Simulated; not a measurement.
# CdY, r2SCANh: a self-consistent calculation at fixed positions

Program: an electronic-structure code (development build), plane waves with its own PAW datasets. The cell is a known structure type with other elements put in, then strained and with its atoms displaced. It was generated, and needn't be a real material.

## Input

Lengths are in Å, energies in eV and positions fractional. Keys for the starting density, mixing and convergence are left out.

```yaml
crystal:
  lattice:
    - [4.122668, 0.047435, -0.079003]
    - [0.047435, 3.957082, 0.066411]
    - [-0.079003, 0.066411, 3.995314]
  atoms:
    - { symbol: Cd, position: [0.057655, 0.042269, 0.993498] }
    - { symbol: "Y", position: [0.49686, 0.500453, 0.532303] }
kpoints:
  mp_grid: { grid: [3, 3, 3], shift: [0, 0, 0] }
magnetization:
  spin_polarized: false
scf:
  occupations: { method: methfessel_paxton, width: 0.1271 }
hamiltonian:
  pseudopotentials: { kind: paw }
  xc: r2scanh
basis:
  ecutwfc: 500
```

## Result

The hybrid ran on the mesh above. Its free energy and density were then corrected to a 5×5×5 mesh, by adding the change that an r2SCAN run showed between the two meshes.

- Free energy: -12127.9426 eV per cell, -6063.9713 eV per atom (its zero depends on the PAW datasets)
- Valence electrons: 31
- k-points at the start of the run: 14
- Spin: not polarised

Electrons near each atom are the smooth valence density's integral over a sphere (radii in Å: Cd 1.40, Y 1.40). The spheres may overlap, only waves up to 11 Å⁻¹ are summed, and the values aren't ionic charges.

| Atom | Electrons |
|---|---|
| Cd 1 | 18.70 |
| Y 2 | 8.61 |

Long-wave Fourier components of the smooth valence density, as the integral over the cell of the density times exp(-iG·r), in electrons:

| h k l | d, Å | Re | Im |
|---|---|---|---|
| 1 0 0 | 4.119 | 8.05 | -5.84 |
| 0 0 1 | 3.991 | 9.20 | 2.02 |
| 0 1 0 | 3.955 | 8.51 | -4.13 |
| 1 0 -1 | 2.925 | 17.0 | -4.10 |
| 1 1 0 | 2.888 | 15.5 | -7.62 |
| 0 1 1 | 2.858 | 17.4 | -3.88 |
| 1 -1 0 | 2.818 | 17.5 | -1.13 |
| 1 0 1 | 2.812 | 16.8 | -4.91 |
| 0 1 -1 | 2.763 | 16.6 | -2.90 |
| 1 -1 -1 | 2.360 | 7.12 | -2.37 |
| 1 1 -1 | 2.343 | 4.81 | -7.62 |
| 1 1 1 | 2.337 | 5.32 | -5.33 |
| 1 -1 1 | 2.249 | 6.93 | 0.06 |
| 2 0 0 | 2.060 | 10.2 | -6.23 |

This state isn't known to be the ground state.
